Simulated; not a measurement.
# Pb4Co2Te2O11, a composed functional: a self-consistent calculation at fixed positions

Program: an electronic-structure code (development build), plane waves with its own PAW datasets. The cell is a crystal's, with a point defect. It was generated, and needn't be a real material.

## Input

Lengths are in Å, energies in eV and positions fractional. Keys for the starting density, mixing and convergence are left out.

```yaml
crystal:
  lattice:
    - [-0.003902, 5.709177, 8.145218]
    - [2.95536, -2.898885, 4.102561]
    - [2.869927, 2.854217, -4.073726]
  atoms:
    - { symbol: Pb, position: [0.113961, 0.614701, 0.358163] }
    - { symbol: Pb, position: [0.627444, 0.135923, 0.865325] }
    - { symbol: Pb, position: [0.384179, 0.86161, 0.121549] }
    - { symbol: Pb, position: [0.871915, 0.388937, 0.635392] }
    - { symbol: Co, position: [0.005197, 0.009651, 0.028619], spin: 3.0 }
    - { symbol: Co, position: [0.498403, 0.504333, 0.491124], spin: -3.0 }
    - { symbol: Te, position: [0.247868, 0.247029, 0.775187] }
    - { symbol: Te, position: [0.746516, 0.772061, 0.257503] }
    - { symbol: O, position: [0.116535, 0.151099, 0.402914] }
    - { symbol: O, position: [0.627234, 0.648501, 0.893884] }
    - { symbol: O, position: [0.123335, 0.610673, 0.861609] }
    - { symbol: O, position: [0.628628, 0.098263, 0.376517] }
    - { symbol: O, position: [0.373412, 0.365305, 0.102684] }
    - { symbol: O, position: [0.868703, 0.872141, 0.620948] }
    - { symbol: O, position: [0.361852, 0.90091, 0.650558] }
    - { symbol: O, position: [0.115132, 0.154957, 0.871933] }
    - { symbol: O, position: [0.630786, 0.618019, 0.357551] }
    - { symbol: O, position: [0.378629, 0.362406, 0.635917] }
    - { symbol: O, position: [0.869359, 0.876637, 0.12884] }
kpoints:
  mp_grid: { grid: [2, 4, 4], shift: [0.0, 0.5, 0.5] }
magnetization:
  spin_polarized: true
scf:
  occupations: { method: fermi_dirac }
hamiltonian:
  pseudopotentials: { kind: paw }
  xc: { exchange: { b88: 0.89, rpw86: 0.11 }, correlation: pbe }
basis:
  ecutwfc: 420
```

## Result

- Free energy: -78347.1367 eV per cell, -4123.5335 eV per atom (its zero depends on the PAW datasets)
- Energy extrapolated to zero smearing: -78347.0747 eV per cell
- Valence electrons: 188
- k-points at the start of the run: 16
- Spin: collinear
- Total spin moment of the cell: about -0.1 μB

Electrons near each atom are the smooth valence density's integral over a sphere (radii in Å: Pb 1.40, Co 1.39, Te 1.40, O 0.95). The spheres may overlap, only waves up to 11 Å⁻¹ are summed, and the values aren't ionic charges. The spin moments are the program's own, from other spheres that don't overlap.

| Atom | Electrons | Spin moment, μB |
|---|---|---|
| Pb 1 | 11.72 | 0.00 |
| Pb 2 | 11.73 | 0.00 |
| Pb 3 | 11.72 | 0.00 |
| Pb 4 | 11.74 | 0.00 |
| Co 5 | 16.35 | 2.23 |
| Co 6 | 16.24 | -2.39 |
| Te 7 | 15.22 | 0.00 |
| Te 8 | 15.12 | 0.00 |
| O 9 | 5.65 | 0.07 |
| O 10 | 5.68 | -0.03 |
| O 11 | 5.64 | 0.03 |
| O 12 | 5.76 | -0.02 |
| O 13 | 5.76 | -0.03 |
| O 14 | 5.66 | 0.03 |
| O 15 | 5.70 | -0.02 |
| O 16 | 5.74 | 0.03 |
| O 17 | 5.67 | -0.05 |
| O 18 | 5.60 | -0.03 |
| O 19 | 5.69 | 0.05 |

Long-wave Fourier components of the smooth valence density, as its integral over the cell times exp(-iG·r), in electrons:

| h k l | d, Å | Re | Im |
|---|---|---|---|
| 1 0 0 | 9.356 | -3.41 | -2.44 |
| 0 1 0 | 4.993 | 3.78 | 1.95 |
| 1 1 -1 | 4.925 | -5.34 | 5.14 |
| 0 0 1 | 4.911 | -0.62 | 2.03 |
| 1 1 0 | 4.763 | -1.10 | 4.78 |
| 1 0 -1 | 4.719 | 0.82 | -6.95 |
| 0 1 -1 | 4.701 | -0.90 | 5.01 |
| 2 0 0 | 4.678 | 5.77 | -6.84 |
| 1 -1 0 | 4.117 | 38.6 | 4.72 |
| 2 1 -1 | 4.080 | 28.1 | 4.75 |
| 1 0 1 | 4.054 | 28.0 | -4.74 |
| 2 1 0 | 3.756 | -7.10 | 3.06 |
| 2 0 -1 | 3.747 | 4.64 | 1.78 |
| 1 -1 1 | 3.724 | 8.31 | -5.15 |

This state isn't known to be the ground state.
